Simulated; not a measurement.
# Er4Co2Si4, a composed functional: a self-consistent calculation at fixed positions

Program: an electronic-structure code (development build), plane waves with its own PAW datasets. The cell matches entry 1532883 of the Crystallography Open Database, at 1.012 times its volume per atom.

## Input

Lengths are in Å, energies in eV and positions fractional. Keys for the starting density, mixing and convergence are left out.

```yaml
crystal:
  lattice:
    - [0.0, 4.130461, 0.0]
    - [5.163076, -2.06523, 0.0]
    - [-0.405155, 2.06523, -8.708556]
  atoms:
    - { symbol: Er, position: [0.00122, 0.6746, 0.67216] }
    - { symbol: Er, position: [0.99878, 0.3254, 0.32784] }
    - { symbol: Co, position: [0.2732, 0.9175, 0.3711] }
    - { symbol: Co, position: [0.7268, 0.0825, 0.6289] }
    - { symbol: Si, position: [0.4911, 0.8594, 0.8772] }
    - { symbol: Si, position: [0.5089, 0.1406, 0.1228] }
    - { symbol: Si, position: [0.3535, 0.272, 0.565] }
    - { symbol: Si, position: [0.6465, 0.728, 0.435] }
    - { symbol: Er, position: [0.18766, 0.26765, 0.89233] }
    - { symbol: Er, position: [0.81234, 0.73235, 0.10767] }
kpoints:
  mp_grid: { grid: [5, 4, 2], shift: [0.5, 0.5, 0.0] }
magnetization:
  spin_polarized: false
scf:
  occupations: { method: fermi_dirac }
  lower_state_search: "off"
hamiltonian:
  pseudopotentials: { kind: paw }
  xc:
    exchange: { pbe: { weight: 1.0, kappa: 0.87, mu: 0.1674 } }
    correlation: { pbe: { weight: 1.0, beta: 0.041 } }
basis:
  ecutwfc: 420
```

## Result

- Free energy: -60899.2242 eV per cell, -6089.9224 eV per atom (its zero depends on the PAW datasets)
- Energy extrapolated to zero smearing: -60898.1111 eV per cell
- Valence electrons: 138
- k-points at the start of the run: 20
- Spin: not polarised

Electrons near each atom are the smooth valence density's integral over a sphere (radii in Å: Er 1.40, Co 1.39, Si 1.40). The spheres may overlap, only waves up to 11 Å⁻¹ are summed, and the values aren't ionic charges.

| Atom | Electrons |
|---|---|
| Er 1 | 20.11 |
| Er 2 | 20.11 |
| Co 3 | 16.86 |
| Co 4 | 16.86 |
| Si 5 | 3.48 |
| Si 6 | 3.48 |
| Si 7 | 3.55 |
| Si 8 | 3.55 |
| Er 9 | 20.09 |
| Er 10 | 20.09 |

Long-wave Fourier components of the smooth valence density, as its integral over the cell times exp(-iG·r), in electrons:

| h k l | d, Å | Re | Im |
|---|---|---|---|
| 0 0 1 | 8.709 | -11.1 | 0.00 |
| 0 1 0 | 5.157 | 8.10 | 0.00 |
| 0 1 -1 | 4.531 | -14.4 | 0.00 |
| 0 0 2 | 4.354 | -10.4 | 0.00 |
| 0 1 1 | 4.350 | -6.26 | 0.00 |
| 1 -1 1 | 3.758 | 35.8 | 0.00 |
| 1 0 0 | 3.758 | 35.8 | 0.00 |
| 1 -1 0 | 3.731 | -2.89 | 0.00 |
| 1 0 1 | 3.731 | -2.89 | 0.00 |
| 0 1 -2 | 3.406 | -29.9 | 0.00 |
| 0 1 2 | 3.253 | 40.7 | 0.00 |
| 1 0 -1 | 3.225 | -3.10 | 0.00 |
| 1 -1 2 | 3.225 | -3.10 | 0.00 |
| 1 0 2 | 3.175 | 36.2 | 0.00 |

This state isn't known to be the ground state.
